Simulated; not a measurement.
# OFH, PBE: a self-consistent calculation at fixed positions

Program: an electronic-structure code (development build), plane waves with its own PAW datasets. The system is an isolated atom, molecule or cluster in a periodic box.

## Input

Lengths are in Å, energies in eV and positions fractional. Keys for the starting density, mixing and convergence are left out.

```yaml
crystal:
  lattice:
    - [11.171387, 0.0, 0.0]
    - [0.0, 11.265381, 0.0]
    - [0.0, 0.0, 10.689932]
  atoms:
    - { symbol: O, position: [0.532369923, 0.553574542, 0.49616508] }
    - { symbol: F, position: [0.551218638, 0.445036911, 0.531006346] }
    - { symbol: H, position: [0.448781362, 0.554963089, 0.468993654] }
kpoints:
  mp_grid: { grid: [1, 1, 1], shift: [0.0, 0.0, 0.0] }
magnetization:
  spin_polarized: false
scf:
  occupations: { method: gaussian, width: 0.0343 }
  lower_state_search: "off"
hamiltonian:
  pseudopotentials: { kind: paw }
  xc: pbe
basis:
  ecutwfc: 420
```

## Result

- Free energy: -1386.9613 eV per cell, -462.3204 eV per atom (its zero depends on the PAW datasets)
- Energy extrapolated to zero smearing: -1386.9613 eV per cell
- Valence electrons: 14
- k-points at the start of the run: 1
- Spin: not polarised

Electrons near each atom are the smooth valence density's integral over a sphere (radii in Å: O 0.95, F 0.96, H 0.66). The spheres may overlap, only waves up to 11 Å⁻¹ are summed, and the values aren't ionic charges.

| Atom | Electrons |
|---|---|
| O 1 | 6.04 |
| F 2 | 6.91 |
| H 3 | 1.03 |

Long-wave Fourier components of the smooth valence density, as its integral over the cell times exp(-iG·r), in electrons:

| h k l | d, Å | Re | Im |
|---|---|---|---|
| 0 1 0 | 11.265 | -12.9 | -0.09 |
| 1 0 0 | 11.171 | -13.1 | 3.22 |
| 0 0 1 | 10.690 | -13.5 | 1.06 |
| 1 1 0 | 7.932 | 12.5 | -2.92 |
| 1 -1 0 | 7.932 | 11.7 | -2.99 |
| 0 1 1 | 7.754 | 12.9 | -0.91 |
| 0 1 -1 | 7.754 | 11.8 | 1.04 |
| 1 0 1 | 7.723 | 12.2 | -4.08 |
| 1 0 -1 | 7.723 | 13.1 | -2.11 |
| 1 1 1 | 6.370 | -12.1 | 3.87 |
| 1 1 -1 | 6.370 | -11.9 | 1.79 |
| 1 -1 1 | 6.370 | -10.4 | 3.62 |
| 1 -1 -1 | 6.370 | -12.1 | 2.10 |
| 0 2 0 | 5.633 | 9.81 | 0.22 |

This state isn't known to be the ground state.
